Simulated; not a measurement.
# Ca2Ge2Cd2S8, a composed functional: a self-consistent calculation at fixed positions

Program: an electronic-structure code (development build), plane waves with its own PAW datasets. The cell is a known structure type with other elements put in, then strained and with its atoms displaced. It was generated, and needn't be a real material.

## Input

Lengths are in Å, energies in eV and positions fractional. Keys for the starting density, mixing and convergence are left out.

```yaml
crystal:
  lattice:
    - [-10.106345, 0.047523, 0.049341]
    - [0.008098, -4.922524, 3.045453]
    - [-0.039007, 4.942335, 3.0768]
  atoms:
    - { symbol: Ca, position: [0.001039, 0.979716, 0.95446] }
    - { symbol: Ca, position: [0.499197, 0.000812, 0.993755] }
    - { symbol: Ge, position: [0.743311, 0.715902, 0.255009] }
    - { symbol: Ge, position: [0.255548, 0.28273, 0.72332] }
    - { symbol: Cd, position: [0.746, 0.396774, 0.725597] }
    - { symbol: Cd, position: [0.243337, 0.74354, 0.382916] }
    - { symbol: S, position: [0.909495, 0.542065, 0.096745] }
    - { symbol: S, position: [0.084302, 0.07198, 0.545497] }
    - { symbol: S, position: [0.599342, 0.548142, 0.089307] }
    - { symbol: S, position: [0.413576, 0.093128, 0.552897] }
    - { symbol: S, position: [0.754758, 0.071325, 0.261496] }
    - { symbol: S, position: [0.251836, 0.284188, 0.059156] }
    - { symbol: S, position: [0.75994, 0.765643, 0.703979] }
    - { symbol: S, position: [0.259564, 0.681134, 0.794321] }
kpoints:
  mp_grid: { grid: [2, 4, 4], shift: [0.5, 0.5, 0.5] }
magnetization:
  spin_polarized: false
scf:
  occupations: { method: methfessel_paxton, width: 0.0252 }
  lower_state_search: "off"
hamiltonian:
  pseudopotentials: { kind: paw }
  xc: { exchange: r2scan, correlation: pbe }
basis:
  ecutwfc: 500
```

## Result

- Free energy: -36040.2986 eV per cell, -2574.3070 eV per atom (its zero depends on the PAW datasets)
- Energy extrapolated to zero smearing: -36040.2986 eV per cell
- Valence electrons: 136
- k-points at the start of the run: 16
- Spin: not polarised

Electrons near each atom are the smooth valence density's integral over a sphere (radii in Å: Ca 1.40, Ge 1.40, Cd 1.40, S 1.32). The spheres may overlap, only waves up to 11 Å⁻¹ are summed, and the values aren't ionic charges.

| Atom | Electrons |
|---|---|
| Ca 1 | 8.33 |
| Ca 2 | 8.29 |
| Ge 3 | 14.60 |
| Ge 4 | 14.44 |
| Cd 5 | 19.05 |
| Cd 6 | 18.87 |
| S 7 | 5.73 |
| S 8 | 5.63 |
| S 9 | 6.09 |
| S 10 | 5.78 |
| S 11 | 5.65 |
| S 12 | 5.79 |
| S 13 | 5.57 |
| S 14 | 5.52 |

Long-wave Fourier components of the smooth valence density, as its integral over the cell times exp(-iG·r), in electrons:

| h k l | d, Å | Re | Im |
|---|---|---|---|
| 1 0 0 | 10.106 | -0.33 | 0.51 |
| 0 0 1 | 5.216 | 0.34 | 8.08 |
| 0 1 0 | 5.187 | -3.08 | 8.02 |
| 2 0 0 | 5.053 | -52.8 | -1.03 |
| 0 1 -1 | 4.932 | -33.6 | 1.94 |
| 1 0 1 | 4.661 | 1.40 | 13.3 |
| 1 1 0 | 4.621 | -1.58 | -12.0 |
| 1 0 -1 | 4.610 | -3.17 | 12.2 |
| 1 -1 0 | 4.608 | 3.16 | -16.3 |
| 1 -1 1 | 4.449 | 21.9 | 5.99 |
| 1 1 -1 | 4.416 | -20.9 | 1.02 |
| 2 0 1 | 3.654 | 21.6 | -4.23 |
| 2 1 0 | 3.626 | 31.1 | -7.12 |
| 2 -1 0 | 3.613 | 26.4 | 8.32 |

This state isn't known to be the ground state.
